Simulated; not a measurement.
# YbB2, PBEsol: a self-consistent calculation at fixed positions

Program: an electronic-structure code (development build), plane waves with its own PAW datasets. The cell is a known structure type with other elements put in, at an estimated volume. It was generated, and needn't be a real material.

## Input

Lengths are in Å, energies in eV and positions fractional. Keys for the starting density, mixing and convergence are left out.

```yaml
crystal:
  lattice:
    - [1.61072217, 2.78985228, 0.0]
    - [-1.61072217, 2.78985228, 0.0]
    - [0.0, 0.0, 3.75016246]
  atoms:
    - { symbol: Yb, position: [0.0, 0.0, 0.0] }
    - { symbol: B, position: [0.3333, 0.3334, 0.5] }
    - { symbol: B, position: [0.6666, 0.6667, 0.5] }
kpoints:
  mp_grid: { grid: [6, 6, 5], shift: [0.0, 0.0, 0.0] }
magnetization:
  spin_polarized: false
scf:
  occupations: { method: gaussian, width: 0.0684 }
  lower_state_search: "off"
hamiltonian:
  pseudopotentials: { kind: paw }
  xc: pbesol
basis:
  ecutwfc: 420
```

## Result

- Free energy: -13983.2082 eV per cell, -4661.0694 eV per atom (its zero depends on the PAW datasets)
- Energy extrapolated to zero smearing: -13983.2012 eV per cell
- Valence electrons: 30
- k-points at the start of the run: 39
- Spin: not polarised

Electrons near each atom are the smooth valence density's integral over a sphere (radii in Å: Yb 1.40, B 1.15). The spheres may overlap, only waves up to 11 Å⁻¹ are summed, and the values aren't ionic charges.

| Atom | Electrons |
|---|---|
| Yb 1 | 22.36 |
| B 2 | 3.04 |
| B 3 | 3.04 |

Long-wave Fourier components of the smooth valence density, as its integral over the cell times exp(-iG·r), in electrons:

| h k l | d, Å | Re | Im |
|---|---|---|---|
| 0 0 1 | 3.750 | 14.7 | 0.00 |
| 0 1 0 | 2.790 | 14.4 | 0.00 |
| 1 0 0 | 2.790 | 14.4 | 0.00 |
| 1 1 0 | 2.790 | 14.4 | 0.00 |
| 0 1 1 | 2.238 | 13.9 | 0.00 |
| 0 1 -1 | 2.238 | 13.9 | 0.00 |
| 1 0 1 | 2.238 | 13.9 | 0.00 |
| 1 0 -1 | 2.238 | 13.9 | 0.00 |
| 1 1 1 | 2.238 | 13.9 | 0.00 |
| 1 1 -1 | 2.238 | 13.9 | 0.00 |
| 0 0 2 | 1.875 | 11.6 | 0.00 |
| 1 -1 0 | 1.611 | 9.07 | 0.00 |
| 1 2 0 | 1.611 | 9.07 | 0.00 |
| 2 1 0 | 1.611 | 9.07 | 0.00 |

This state isn't known to be the ground state.
